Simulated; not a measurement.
# Ni2Sc2, a composed functional: a self-consistent calculation at fixed positions

Program: an electronic-structure code (development build), plane waves with its own PAW datasets. The cell is strained, with displaced atoms. It was generated, and needn't be a real material.

## Input

Lengths are in Å, energies in eV and positions fractional. Keys for the starting density, mixing and convergence are left out.

```yaml
crystal:
  lattice:
    - [3.215984, 0.036829, -3.166675]
    - [0.032873, 3.163347, -0.003956]
    - [3.200966, 0.028916, 3.151657]
  atoms:
    - { symbol: Ni, position: [0.02013, 0.969766, 0.026087] }
    - { symbol: Ni, position: [0.471257, 0.00784, 0.51534] }
    - { symbol: Sc, position: [0.011069, 0.47909, 0.48296] }
    - { symbol: Sc, position: [0.522916, 0.49266, 0.98564] }
kpoints:
  mp_grid: { grid: [4, 6, 4], shift: [0.0, 0.0, 0.5] }
magnetization:
  spin_polarized: false
scf:
  occupations: { method: fermi_dirac, width: 0.014 }
  lower_state_search: "off"
hamiltonian:
  pseudopotentials: { kind: paw }
  xc: { exchange: pbe, correlation: none }
basis:
  ecutwfc: 420
```

## Result

- Free energy: -15831.9651 eV per cell, -3957.9913 eV per atom (its zero depends on the PAW datasets)
- Energy extrapolated to zero smearing: -15831.9644 eV per cell
- Valence electrons: 58
- k-points at the start of the run: 48
- Spin: not polarised

Electrons near each atom are the smooth valence density's integral over a sphere (radii in Å: Ni 1.38, Sc 1.40). The spheres may overlap, only waves up to 11 Å⁻¹ are summed, and the values aren't ionic charges.

| Atom | Electrons |
|---|---|
| Ni 1 | 17.67 |
| Ni 2 | 17.67 |
| Sc 3 | 9.71 |
| Sc 4 | 9.66 |

Long-wave Fourier components of the smooth valence density, as the integral over the cell of the density times exp(-iG·r), in electrons:

| h k l | d, Å | Re | Im |
|---|---|---|---|
| 1 0 0 | 4.512 | 0.20 | -4.23 |
| 0 0 1 | 4.491 | -0.13 | -1.20 |
| 1 0 1 | 3.208 | 14.2 | -2.76 |
| 0 1 0 | 3.163 | 14.6 | 0.78 |
| 1 0 -1 | 3.159 | 14.5 | 7.10 |
| 1 1 0 | 2.610 | 0.06 | -1.70 |
| 0 1 1 | 2.602 | 0.03 | 2.74 |
| 0 1 -1 | 2.571 | -0.77 | 4.14 |
| 1 -1 0 | 2.570 | -0.28 | -6.69 |
| 1 1 1 | 2.276 | 32.5 | 0.01 |
| 2 0 0 | 2.256 | 31.1 | -0.81 |
| 0 0 2 | 2.246 | 31.3 | -4.04 |
| 1 1 -1 | 2.238 | 31.5 | 4.07 |
| 1 -1 -1 | 2.232 | 31.0 | -0.79 |

This state isn't known to be the ground state. Spin polarisation was switched off, and a magnetic state may lie much lower.
